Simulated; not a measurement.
# C2H5F, a composed functional: a self-consistent calculation at fixed positions

Program: an electronic-structure code (development build), plane waves with its own PAW datasets. The system is an isolated atom, molecule or cluster in a periodic box.

## Input

Lengths are in Å, energies in eV and positions fractional. Keys for the starting density, mixing and convergence are left out.

```yaml
crystal:
  lattice:
    - [9.816657, 0.0, 0.0]
    - [0.0, 9.325643, 0.0]
    - [0.0, 0.0, 9.963687]
  atoms:
    - { symbol: C, position: [0.507141026, 0.523929849, 0.427132669] }
    - { symbol: C, position: [0.532429011, 0.475504466, 0.573408403] }
    - { symbol: H, position: [0.524497255, 0.436665775, 0.362745642] }
    - { symbol: H, position: [0.560776899, 0.612435938, 0.395715559] }
    - { symbol: F, position: [0.368178709, 0.564506723, 0.411572681] }
    - { symbol: H, position: [0.502031591, 0.557356398, 0.637254358] }
    - { symbol: H, position: [0.631821291, 0.451014032, 0.57856024] }
    - { symbol: H, position: [0.464260745, 0.387564062, 0.595797939] }
kpoints:
  mp_grid: { grid: [1, 1, 1], shift: [0, 0, 0] }
magnetization:
  spin_polarized: false
scf:
  occupations: { method: gaussian, width: 0.0215 }
hamiltonian:
  pseudopotentials: { kind: paw }
  xc:
    exchange: pbe
    correlation: pbe
    exx: { coeff: 0.318, omega: 0.112 }
basis:
  ecutwfc: 420
```

## Result

- Free energy: -1390.1402 eV per cell, -173.7675 eV per atom (its zero depends on the PAW datasets)
- Valence electrons: 20
- k-points at the start of the run: 1
- Spin: not polarised

Electrons near each atom are the smooth valence density's integral over a sphere (radii in Å: C 1.06, H 0.66, F 0.96). The spheres may overlap, only waves up to 11 Å⁻¹ are summed, and the values aren't ionic charges.

| Atom | Electrons |
|---|---|
| C 1 | 4.81 |
| C 2 | 4.79 |
| H 3 | 0.95 |
| H 4 | 0.98 |
| F 5 | 6.82 |
| H 6 | 0.95 |
| H 7 | 0.99 |
| H 8 | 0.89 |

Long-wave Fourier components of the smooth valence density, as its integral over the cell times exp(-iG·r), in electrons:

| h k l | d, Å | Re | Im |
|---|---|---|---|
| 0 0 1 | 9.964 | -16.3 | -3.22 |
| 1 0 0 | 9.817 | -16.4 | -3.27 |
| 0 1 0 | 9.326 | -17.9 | 2.42 |
| 1 0 1 | 6.993 | 10.5 | 4.79 |
| 1 0 -1 | 6.993 | 16.2 | 0.63 |
| 0 1 1 | 6.809 | 16.8 | 0.86 |
| 0 1 -1 | 6.809 | 12.4 | -4.81 |
| 1 1 0 | 6.761 | 16.7 | 1.33 |
| 1 -1 0 | 6.761 | 12.7 | 4.41 |
| 1 1 1 | 5.595 | -12.7 | -3.81 |
| 1 1 -1 | 5.595 | -14.6 | 1.59 |
| 1 -1 1 | 5.595 | -6.09 | -4.61 |
| 1 -1 -1 | 5.595 | -14.5 | -2.66 |
| 0 0 2 | 4.982 | 7.55 | 4.99 |

This state isn't known to be the ground state.
